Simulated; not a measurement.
# Na4Mg2C4O12, a composed functional: a self-consistent calculation at fixed positions

Program: an electronic-structure code (development build), plane waves with its own PAW datasets. The cell is strained, with displaced atoms. It was generated, and needn't be a real material. It carries a charge of +1 e.

## Input

Lengths are in Å, energies in eV and positions fractional. Keys for the starting density, mixing and convergence are left out.

```yaml
crystal:
  lattice:
    - [7.542654, 4.303648, 0.045625]
    - [-2.517709, 4.309694, 0.042863]
    - [0.003274, -2.816459, 5.478423]
  atoms:
    - { symbol: Na, position: [0.101037, 0.321882, 0.607645] }
    - { symbol: Na, position: [0.612329, 0.786342, 0.593334] }
    - { symbol: Na, position: [0.386905, 0.185214, 0.401877] }
    - { symbol: Na, position: [0.896498, 0.673133, 0.38989] }
    - { symbol: Mg, position: [0.995871, 0.007172, 0.992075] }
    - { symbol: Mg, position: [0.498654, 0.497476, 0.006521] }
    - { symbol: C, position: [0.296535, 0.909149, 0.78805] }
    - { symbol: C, position: [0.785068, 0.377065, 0.761721] }
    - { symbol: C, position: [0.194056, 0.613363, 0.227779] }
    - { symbol: C, position: [0.707895, 0.128612, 0.222051] }
    - { symbol: O, position: [0.393122, 0.703408, 0.768571] }
    - { symbol: O, position: [0.896803, 0.202135, 0.777834] }
    - { symbol: O, position: [0.350259, 0.115174, 0.756475] }
    - { symbol: O, position: [0.833293, 0.6378, 0.772757] }
    - { symbol: O, position: [0.145144, 0.824144, 0.75805] }
    - { symbol: O, position: [0.646654, 0.334875, 0.760295] }
    - { symbol: O, position: [0.107422, 0.78775, 0.239621] }
    - { symbol: O, position: [0.606414, 0.303323, 0.239396] }
    - { symbol: O, position: [0.164522, 0.371556, 0.219131] }
    - { symbol: O, position: [0.661733, 0.859918, 0.216206] }
    - { symbol: O, position: [0.352216, 0.636806, 0.235558] }
    - { symbol: O, position: [0.850986, 0.18333, 0.207933] }
kpoints:
  mp_grid: { grid: [2, 4, 3], shift: [0.5, 0.5, 0.0] }
magnetization:
  spin_polarized: false
scf:
  occupations: { method: fermi_dirac }
  lower_state_search: "off"
hamiltonian:
  pseudopotentials: { kind: paw }
  xc:
    exchange: { pbe: { weight: 1.0, kappa: 0.996, mu: 0.1671 } }
    correlation: pbesol
total_charge: 1
basis:
  ecutwfc: 420
```

## Result

- Free energy: -17559.0563 eV per cell, -798.1389 eV per atom (its zero depends on the PAW datasets)
- Energy extrapolated to zero smearing: -17558.9265 eV per cell
- Valence electrons: 143
- k-points at the start of the run: 12
- Spin: not polarised

Electrons near each atom are the smooth valence density's integral over a sphere (radii in Å: Na 1.40, Mg 1.40, C 1.06, O 0.95). The spheres may overlap, only waves up to 11 Å⁻¹ are summed, and the values aren't ionic charges.

| Atom | Electrons |
|---|---|
| Na 1 | 8.27 |
| Na 2 | 8.31 |
| Na 3 | 8.26 |
| Na 4 | 8.33 |
| Mg 5 | 9.53 |
| Mg 6 | 9.43 |
| C 7 | 5.93 |
| C 8 | 5.92 |
| C 9 | 6.66 |
| C 10 | 5.76 |
| O 11 | 5.88 |
| O 12 | 5.91 |
| O 13 | 6.05 |
| O 14 | 5.89 |
| O 15 | 5.90 |
| O 16 | 6.05 |
| O 17 | 6.17 |
| O 18 | 6.03 |
| O 19 | 6.08 |
| O 20 | 5.82 |
| O 21 | 5.84 |
| O 22 | 5.96 |

Long-wave Fourier components of the smooth valence density, as the integral over the cell of the density times exp(-iG·r), in electrons:

| h k l | d, Å | Re | Im |
|---|---|---|---|
| 1 0 0 | 8.420 | 0.18 | 0.67 |
| 0 0 1 | 5.507 | 2.03 | 0.08 |
| 1 0 -1 | 5.232 | 1.20 | 1.01 |
| 0 1 0 | 4.575 | -3.84 | -0.41 |
| 0 1 -1 | 4.516 | 2.08 | -4.49 |
| 1 -1 0 | 4.213 | 5.08 | -0.45 |
| 2 0 0 | 4.210 | 3.73 | 0.32 |
| 1 0 1 | 4.166 | 0.62 | 1.55 |
| 1 1 -1 | 4.148 | 7.15 | 0.21 |
| 1 1 0 | 3.851 | 11.0 | -0.85 |
| 1 -1 1 | 3.831 | 14.4 | 3.58 |
| 2 0 -1 | 3.826 | 14.2 | 0.67 |
| 2 -1 0 | 3.277 | -2.50 | 2.97 |
| 2 1 -1 | 3.237 | 0.67 | -0.44 |

This state isn't known to be the ground state.
